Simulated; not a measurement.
# O4Hf2, PBE: a self-consistent calculation at fixed positions

Program: an electronic-structure code (development build), plane waves with its own PAW datasets. The cell is a known structure type with other elements put in, at an estimated volume. It was generated, and needn't be a real material.

## Input

Lengths are in Å, energies in eV and positions fractional. Keys for the starting density, mixing and convergence are left out.

```yaml
crystal:
  lattice:
    - [3.754008, 0.0, 0.0]
    - [0.0, 3.754008, 0.0]
    - [0.0, 0.0, 5.416913]
  atoms:
    - { symbol: O, position: [0.0, 0.5, 0.201] }
    - { symbol: O, position: [0.0, 0.5, 0.701] }
    - { symbol: O, position: [0.5, 0.0, 0.299] }
    - { symbol: O, position: [0.5, 0.0, 0.799] }
    - { symbol: Hf, position: [0.0, 0.0, 0.0] }
    - { symbol: Hf, position: [0.5, 0.5, 0.5] }
kpoints:
  mp_grid: { grid: [5, 5, 4], shift: [0.0, 0.0, 0.0] }
magnetization:
  spin_polarized: false
scf:
  occupations: { method: fermi_dirac }
  lower_state_search: "off"
hamiltonian:
  pseudopotentials: { kind: paw }
  xc: pbe
basis:
  ecutwfc: 420
```

## Result

- Free energy: -33722.3688 eV per cell, -5620.3948 eV per atom (its zero depends on the PAW datasets)
- Energy extrapolated to zero smearing: -33722.3688 eV per cell
- Valence electrons: 76
- k-points at the start of the run: 18
- Spin: not polarised

Electrons near each atom are the smooth valence density's integral over a sphere (radii in Å: O 0.95, Hf 1.40). The spheres may overlap, only waves up to 11 Å⁻¹ are summed, and the values aren't ionic charges.

| Atom | Electrons |
|---|---|
| O 1 | 5.71 |
| O 2 | 5.71 |
| O 3 | 5.71 |
| O 4 | 5.71 |
| Hf 5 | 23.82 |
| Hf 6 | 23.82 |

Long-wave Fourier components of the smooth valence density, as its integral over the cell times exp(-iG·r), in electrons:

| h k l | d, Å | Re | Im |
|---|---|---|---|
| 0 1 1 | 3.086 | 35.2 | 0.00 |
| 0 1 -1 | 3.086 | 35.2 | 0.00 |
| 1 0 1 | 3.086 | 35.2 | 0.00 |
| 1 0 -1 | 3.086 | 35.2 | 0.00 |
| 0 0 2 | 2.708 | 18.5 | 0.00 |
| 1 1 0 | 2.655 | 15.1 | 0.00 |
| 1 -1 0 | 2.655 | 15.1 | 0.00 |
| 0 1 2 | 2.196 | 0.00 | 7.99 |
| 0 1 -2 | 2.196 | 0.00 | -7.99 |
| 1 0 2 | 2.196 | 0.00 | -7.99 |
| 1 0 -2 | 2.196 | 0.00 | 7.99 |
| 1 1 2 | 1.896 | 32.0 | 0.00 |
| 1 1 -2 | 1.896 | 32.0 | 0.00 |
| 1 -1 2 | 1.896 | 32.0 | 0.00 |

This state isn't known to be the ground state.
